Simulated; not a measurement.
# TeU, a composed functional: a self-consistent calculation at fixed positions

Program: an electronic-structure code (development build), plane waves with its own PAW datasets. The cell matches entry 4031698 of the Crystallography Open Database, at 1.010 times its volume per atom.

## Input

Lengths are in Å, energies in eV and positions fractional. Keys for the starting density, mixing and convergence are left out.

```yaml
crystal:
  lattice:
    - [0.0, 3.09539983, 3.09539983]
    - [3.09539983, 0.0, 3.09539983]
    - [3.09539983, 3.09539983, 0.0]
  atoms:
    - { symbol: Te, position: [0.0, 0.0, 0.0] }
    - { symbol: U, position: [0.5, 0.5, 0.5], spin: 2.0 }
kpoints:
  mp_grid: { grid: [5, 5, 5], shift: [0, 0, 0] }
magnetization:
  spin_polarized: true
scf:
  occupations: { method: fermi_dirac }
hamiltonian:
  pseudopotentials: { kind: paw }
  xc: { preset: r2scan0, exx: 0.343 }
basis:
  ecutwfc: 500
```

## Result

- Free energy: -21089.3159 eV per cell, -10544.6579 eV per atom (its zero depends on the PAW datasets)
- Energy extrapolated to zero smearing: -21089.3119 eV per cell
- Valence electrons: 30
- k-points at the start of the run: 10
- Spin: collinear
- Total spin moment of the cell: about 3.2 μB

Electrons near each atom are the smooth valence density's integral over a sphere (radii in Å: Te 1.40, U 1.40). The spheres may overlap, only waves up to 11 Å⁻¹ are summed, and the values aren't ionic charges. The spin moments are the program's own, from other spheres that don't overlap.

| Atom | Electrons | Spin moment, μB |
|---|---|---|
| Te 1 | 14.40 | -0.03 |
| U 2 | 10.95 | 2.84 |

Long-wave Fourier components of the smooth valence density, as the integral over the cell of the density times exp(-iG·r), in electrons:

| h k l | d, Å | Re | Im |
|---|---|---|---|
| 1 1 1 | 3.574 | 3.73 | 0.00 |
| 0 0 1 | 3.574 | 3.73 | 0.00 |
| 0 1 0 | 3.574 | 3.73 | 0.00 |
| 1 0 0 | 3.574 | 3.73 | 0.00 |
| 0 1 1 | 3.095 | 15.5 | 0.00 |
| 1 0 1 | 3.095 | 15.5 | 0.00 |
| 1 1 0 | 3.095 | 15.5 | 0.00 |
| 1 1 2 | 2.189 | 9.62 | 0.00 |
| 1 2 1 | 2.189 | 9.62 | 0.00 |
| 1 -1 0 | 2.189 | 9.62 | 0.00 |
| 2 1 1 | 2.189 | 9.61 | 0.00 |
| 0 1 -1 | 2.189 | 9.62 | 0.00 |
| 1 0 -1 | 2.189 | 9.62 | 0.00 |
| 0 1 2 | 1.867 | 3.64 | 0.00 |

This state isn't known to be the ground state. An open f shell has many self-consistent states, and a run often ends in a higher one.
